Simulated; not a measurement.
# Si2Co2Tb, PBE: a self-consistent calculation at fixed positions

Program: an electronic-structure code (development build), plane waves with its own PAW datasets. The cell matches entry 1521866 of the Crystallography Open Database, at 1.003 times its volume per atom.

## Input

Lengths are in Å, energies in eV and positions fractional. Keys for the starting density, mixing and convergence are left out.

```yaml
crystal:
  lattice:
    - [0.0, 3.899503, 0.0]
    - [3.899503, 0.0, 0.0]
    - [1.949752, 1.949752, -4.887391]
  atoms:
    - { symbol: Si, position: [0.38, 0.38, 0.24] }
    - { symbol: Si, position: [0.62, 0.62, 0.76] }
    - { symbol: Co, position: [0.75, 0.25, 0.5] }
    - { symbol: Co, position: [0.25, 0.75, 0.5] }
    - { symbol: Tb, position: [0.0, 0.0, 0.0] }
kpoints:
  mp_grid: { grid: [5, 5, 4], shift: [0.0, 0.0, 0.5] }
magnetization:
  spin_polarized: false
scf:
  occupations: { method: fermi_dirac }
  lower_state_search: "off"
hamiltonian:
  pseudopotentials: { kind: paw }
  xc: pbe
basis:
  ecutwfc: 420
```

## Result

- Free energy: -21466.3763 eV per cell, -4293.2753 eV per atom (its zero depends on the PAW datasets)
- Energy extrapolated to zero smearing: -21465.9455 eV per cell
- Valence electrons: 61
- k-points at the start of the run: 30
- Spin: not polarised

Electrons near each atom are the smooth valence density's integral over a sphere (radii in Å: Si 1.40, Co 1.39, Tb 1.40). The spheres may overlap, only waves up to 11 Å⁻¹ are summed, and the values aren't ionic charges.

| Atom | Electrons |
|---|---|
| Si 1 | 3.82 |
| Si 2 | 3.82 |
| Co 3 | 16.99 |
| Co 4 | 16.99 |
| Tb 5 | 16.97 |

Long-wave Fourier components of the smooth valence density, as its integral over the cell times exp(-iG·r), in electrons:

| h k l | d, Å | Re | Im |
|---|---|---|---|
| 0 0 1 | 4.887 | -14.5 | 0.00 |
| 0 1 0 | 3.622 | 10.8 | 0.00 |
| 0 1 1 | 3.622 | 10.8 | 0.00 |
| 1 0 0 | 3.622 | 10.8 | 0.00 |
| 1 0 1 | 3.622 | 10.8 | 0.00 |
| 1 -1 0 | 2.757 | -11.6 | 0.00 |
| 1 1 1 | 2.757 | -11.6 | 0.00 |
| 0 1 2 | 2.500 | 10.6 | 0.00 |
| 0 1 -1 | 2.500 | 10.6 | 0.00 |
| 1 0 2 | 2.500 | 10.6 | 0.00 |
| 1 0 -1 | 2.500 | 10.6 | 0.00 |
| 0 0 2 | 2.444 | 30.9 | 0.00 |
| 1 1 0 | 2.401 | 31.6 | 0.00 |
| 1 1 2 | 2.401 | 31.6 | 0.00 |

This state isn't known to be the ground state.
